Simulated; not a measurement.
# YF6Ca2, r2SCAN: a self-consistent calculation at fixed positions

Program: an electronic-structure code (development build), plane waves with its own PAW datasets. The cell is a slab in vacuum. It was generated, and needn't be a real material.

## Input

Lengths are in Å, energies in eV and positions fractional. Keys for the starting density, mixing and convergence are left out.

```yaml
crystal:
  lattice:
    - [5.445133, 0.0, 0.0]
    - [-0.019263, 5.237709, 0.0]
    - [0.0, 0.0, 20.73558082]
  atoms:
    - { symbol: "Y", position: [0.047958, 0.987103, 0.41294749] }
    - { symbol: F, position: [0.744162, 0.224829, 0.58113265] }
    - { symbol: F, position: [0.75802, 0.207177, 0.40992341] }
    - { symbol: F, position: [0.24833, 0.267162, 0.48767301] }
    - { symbol: F, position: [0.40386, 0.762502, 0.41547773] }
    - { symbol: F, position: [0.924604, 0.716313, 0.48929595] }
    - { symbol: F, position: [0.4539, 0.700665, 0.57404427] }
    - { symbol: Ca, position: [0.587207, 0.504488, 0.49899262] }
    - { symbol: Ca, position: [0.082862, 0.477579, 0.59007659] }
kpoints:
  mp_grid: { grid: [4, 4, 1], shift: [0.0, 0.5, 0.0] }
magnetization:
  spin_polarized: false
scf:
  occupations: { method: fermi_dirac, width: 0.0408 }
  lower_state_search: "off"
hamiltonian:
  pseudopotentials: { kind: paw }
  xc: r2scan
efield:
  axis: 3
  dipole_correction: true
basis:
  ecutwfc: 500
```

## Result

- Free energy: -12375.2104 eV per cell, -1375.0234 eV per atom (its zero depends on the PAW datasets)
- Energy extrapolated to zero smearing: -12375.2036 eV per cell
- Valence electrons: 73
- k-points at the start of the run: 8
- Spin: not polarised

Electrons near each atom are the smooth valence density's integral over a sphere (radii in Å: Y 1.40, F 0.96, Ca 1.40). The spheres may overlap, only waves up to 11 Å⁻¹ are summed, and the values aren't ionic charges.

| Atom | Electrons |
|---|---|
| Y 1 | 8.86 |
| F 2 | 6.69 |
| F 3 | 6.77 |
| F 4 | 6.73 |
| F 5 | 6.71 |
| F 6 | 6.76 |
| F 7 | 6.74 |
| Ca 8 | 8.72 |
| Ca 9 | 8.29 |

Long-wave Fourier components of the smooth valence density, as its integral over the cell times exp(-iG·r), in electrons:

| h k l | d, Å | Re | Im |
|---|---|---|---|
| 0 0 1 | 20.736 | -65.4 | -2.15 |
| 0 0 2 | 10.368 | 45.5 | 3.45 |
| 0 0 3 | 6.912 | -20.6 | -3.56 |
| 1 0 0 | 5.445 | 1.63 | 1.95 |
| 1 0 1 | 5.266 | -1.17 | -2.88 |
| 1 0 -1 | 5.266 | -0.57 | -0.54 |
| 0 1 0 | 5.238 | -8.17 | -0.32 |
| 0 0 4 | 5.184 | -1.54 | 2.83 |
| 0 1 1 | 5.078 | 9.51 | -9.29 |
| 0 1 -1 | 5.078 | 7.18 | 9.30 |
| 1 0 2 | 4.821 | -0.13 | 3.22 |
| 1 0 -2 | 4.821 | -1.65 | -1.18 |
| 0 1 2 | 4.675 | -10.6 | 16.1 |
| 0 1 -2 | 4.675 | -6.86 | -14.5 |

This state isn't known to be the ground state.
